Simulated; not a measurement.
# CuRuF3, HSE06: a self-consistent calculation at fixed positions

Program: an electronic-structure code (development build), plane waves with its own PAW datasets. The cell is a known structure type with other elements put in, at an estimated volume. It was generated, and needn't be a real material.

## Input

Lengths are in Å, energies in eV and positions fractional. Keys for the starting density, mixing and convergence are left out.

```yaml
crystal:
  lattice:
    - [3.48048568, 0.0, 0.0]
    - [0.0, 3.48048568, 0.0]
    - [0.0, 0.0, 3.48048568]
  atoms:
    - { symbol: Cu, position: [0.5, 0.5, 0.5], spin: 1.0 }
    - { symbol: Ru, position: [0.0, 0.0, 0.0], spin: 2.0 }
    - { symbol: F, position: [0.5, 0.0, 0.0] }
    - { symbol: F, position: [0.0, 0.5, 0.0] }
    - { symbol: F, position: [0.0, 0.0, 0.5] }
kpoints:
  mp_grid: { grid: [3, 3, 3], shift: [0, 0, 0] }
magnetization:
  spin_polarized: true
scf:
  occupations: { method: fermi_dirac }
hamiltonian:
  pseudopotentials: { kind: paw }
  xc: hse06
basis:
  ecutwfc: 420
```

## Result

The hybrid ran on the mesh above. Its free energy and density were then corrected to a 5×5×5 mesh, by adding the change that a PBE run showed between the two meshes.

- Free energy: -14917.3540 eV per cell, -2983.4708 eV per atom (its zero depends on the PAW datasets)
- Valence electrons: 56
- Spin: collinear
- Total spin moment of the cell: about 0.2 μB

Electrons near each atom are the smooth valence density's integral over a sphere (radii in Å: Cu 1.40, Ru 1.40, F 0.96). The spheres may overlap, only waves up to 11 Å⁻¹ are summed, and the values aren't ionic charges. The spin moments are the program's own, from other spheres that don't overlap.

| Atom | Electrons | Spin moment, μB |
|---|---|---|
| Cu 1 | 18.26 | 0.06 |
| Ru 2 | 18.98 | 0.16 |
| F 3 | 7.16 | 0.04 |
| F 4 | 7.17 | 0.01 |
| F 5 | 7.16 | 0.04 |

Long-wave Fourier components of the smooth valence density, as its integral over the cell times exp(-iG·r), in electrons:

| h k l | d, Å | Re | Im |
|---|---|---|---|
| 0 0 1 | 3.481 | 1.20 | 0.00 |
| 0 1 0 | 3.481 | 1.14 | 0.00 |
| 1 0 0 | 3.481 | 1.20 | 0.00 |
| 0 1 1 | 2.461 | 16.5 | 0.00 |
| 0 1 -1 | 2.461 | 16.5 | 0.00 |
| 1 0 1 | 2.461 | 16.5 | 0.00 |
| 1 0 -1 | 2.461 | 16.5 | 0.00 |
| 1 1 0 | 2.461 | 16.5 | 0.00 |
| 1 -1 0 | 2.461 | 16.5 | 0.00 |
| 1 1 1 | 2.010 | -17.8 | 0.00 |
| 1 1 -1 | 2.010 | -17.8 | 0.00 |
| 1 -1 1 | 2.010 | -17.8 | 0.00 |
| 1 -1 -1 | 2.010 | -17.8 | 0.00 |
| 0 0 2 | 1.740 | 25.0 | 0.00 |

This state isn't known to be the ground state.
